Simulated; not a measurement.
# Fe2N4C2, a composed functional: a self-consistent calculation at fixed positions

Program: an electronic-structure code (development build), plane waves with its own PAW datasets. The cell is strained, with displaced atoms. It was generated, and needn't be a real material.

## Input

Lengths are in Å, energies in eV and positions fractional. Keys for the starting density, mixing and convergence are left out.

```yaml
crystal:
  lattice:
    - [1.633949, 2.823737, -0.000823]
    - [-1.621296, 2.816431, -0.013366]
    - [0.036071, -0.023558, 9.346487]
  atoms:
    - { symbol: Fe, position: [0.993724, 0.035648, 0.501297] }
    - { symbol: Fe, position: [0.045357, 0.996503, 0.013708] }
    - { symbol: "N", position: [0.644556, 0.706434, 0.376375] }
    - { symbol: "N", position: [0.322946, 0.319298, 0.874032] }
    - { symbol: "N", position: [0.642446, 0.709005, 0.119503] }
    - { symbol: "N", position: [0.293409, 0.349266, 0.615238] }
    - { symbol: C, position: [0.713112, 0.664573, 0.257505] }
    - { symbol: C, position: [0.333669, 0.321618, 0.748223] }
kpoints:
  mp_grid: { grid: [6, 6, 2], shift: [0.5, 0.5, 0.5] }
magnetization:
  spin_polarized: false
scf:
  occupations: { method: fermi_dirac }
  lower_state_search: "off"
hamiltonian:
  pseudopotentials: { kind: paw }
  xc: { exchange: { b88: 0.29, pbe: 0.71 }, correlation: pbe }
basis:
  ecutwfc: 420
```

## Result

- Free energy: -10999.8383 eV per cell, -1374.9798 eV per atom (its zero depends on the PAW datasets)
- Energy extrapolated to zero smearing: -10999.7026 eV per cell
- Valence electrons: 60
- k-points at the start of the run: 36
- Spin: not polarised

Electrons near each atom are the smooth valence density's integral over a sphere (radii in Å: Fe 1.40, N 1.02, C 1.06). The spheres may overlap, only waves up to 11 Å⁻¹ are summed, and the values aren't ionic charges.

| Atom | Electrons |
|---|---|
| Fe 1 | 15.57 |
| Fe 2 | 15.58 |
| N 3 | 5.54 |
| N 4 | 5.39 |
| N 5 | 5.20 |
| N 6 | 5.29 |
| C 7 | 5.38 |
| C 8 | 5.36 |

Long-wave Fourier components of the smooth valence density, as the integral over the cell of the density times exp(-iG·r), in electrons:

| h k l | d, Å | Re | Im |
|---|---|---|---|
| 0 0 1 | 9.346 | -0.40 | -1.22 |
| 0 0 2 | 4.673 | 22.0 | -2.35 |
| 0 0 3 | 3.115 | -0.36 | -2.65 |
| 1 0 0 | 2.825 | 13.8 | -3.41 |
| 1 1 0 | 2.820 | 11.0 | -4.82 |
| 0 1 0 | 2.814 | 14.9 | -1.60 |
| 1 0 1 | 2.707 | 9.75 | -3.40 |
| 1 1 -1 | 2.704 | 9.81 | -0.24 |
| 0 1 -1 | 2.701 | -10.5 | 4.22 |
| 1 0 -1 | 2.701 | -11.4 | -3.07 |
| 1 1 1 | 2.696 | -10.0 | -1.55 |
| 0 1 1 | 2.688 | 11.9 | 0.80 |
| 1 0 2 | 2.422 | 19.4 | -4.99 |
| 0 1 -2 | 2.420 | 20.7 | -0.34 |

This state isn't known to be the ground state. Spin polarisation was switched off, and a magnetic state may lie much lower.
